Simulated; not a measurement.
# ZnHg2, PBE: a self-consistent calculation at fixed positions

Program: an electronic-structure code (development build), plane waves with its own PAW datasets. The cell is a known structure type with other elements put in, at an estimated volume. It was generated, and needn't be a real material.

## Input

Lengths are in Å, energies in eV and positions fractional. Keys for the starting density, mixing and convergence are left out.

```yaml
crystal:
  lattice:
    - [3.689867, 0.0, 0.0]
    - [-1.844934, 3.195521, 0.0]
    - [-1.844934, 1.065174, 6.222132]
  atoms:
    - { symbol: Zn, position: [0.0, 0.0, 0.0] }
    - { symbol: Hg, position: [0.25, 0.75, 0.75] }
    - { symbol: Hg, position: [0.75, 0.25, 0.25] }
kpoints:
  mp_grid: { grid: [6, 6, 3], shift: [0.0, 0.0, 0.0] }
magnetization:
  spin_polarized: false
scf:
  occupations: { method: fermi_dirac }
  lower_state_search: "off"
hamiltonian:
  pseudopotentials: { kind: paw }
  xc: pbe
basis:
  ecutwfc: 420
```

## Result

- Free energy: -30945.1912 eV per cell, -10315.0637 eV per atom (its zero depends on the PAW datasets)
- Energy extrapolated to zero smearing: -30945.1723 eV per cell
- Valence electrons: 52
- k-points at the start of the run: 34
- Spin: not polarised

Electrons near each atom are the smooth valence density's integral over a sphere (radii in Å: Zn 1.40, Hg 1.40). The spheres may overlap, only waves up to 11 Å⁻¹ are summed, and the values aren't ionic charges.

| Atom | Electrons |
|---|---|
| Zn 1 | 11.39 |
| Hg 2 | 18.58 |
| Hg 3 | 18.58 |

Long-wave Fourier components of the smooth valence density, as its integral over the cell times exp(-iG·r), in electrons:

| h k l | d, Å | Re | Im |
|---|---|---|---|
| 0 0 1 | 6.222 | 10.8 | 0.00 |
| 0 1 0 | 3.150 | 8.61 | 0.00 |
| 1 -1 -1 | 3.150 | 8.61 | 0.00 |
| 1 0 0 | 3.150 | 8.61 | 0.00 |
| 0 0 2 | 3.111 | -17.2 | 0.00 |
| 0 1 1 | 3.023 | -16.7 | 0.00 |
| 1 0 -1 | 3.023 | -16.7 | 0.00 |
| 1 -1 0 | 3.023 | -16.7 | 0.00 |
| 0 1 -1 | 2.637 | 29.9 | 0.00 |
| 1 0 1 | 2.637 | 29.9 | 0.00 |
| 1 -1 -2 | 2.637 | 29.9 | 0.00 |
| 0 1 2 | 2.428 | 7.28 | 0.00 |
| 1 0 -2 | 2.428 | 7.28 | 0.00 |
| 1 -1 1 | 2.428 | 7.28 | 0.00 |

This state isn't known to be the ground state.
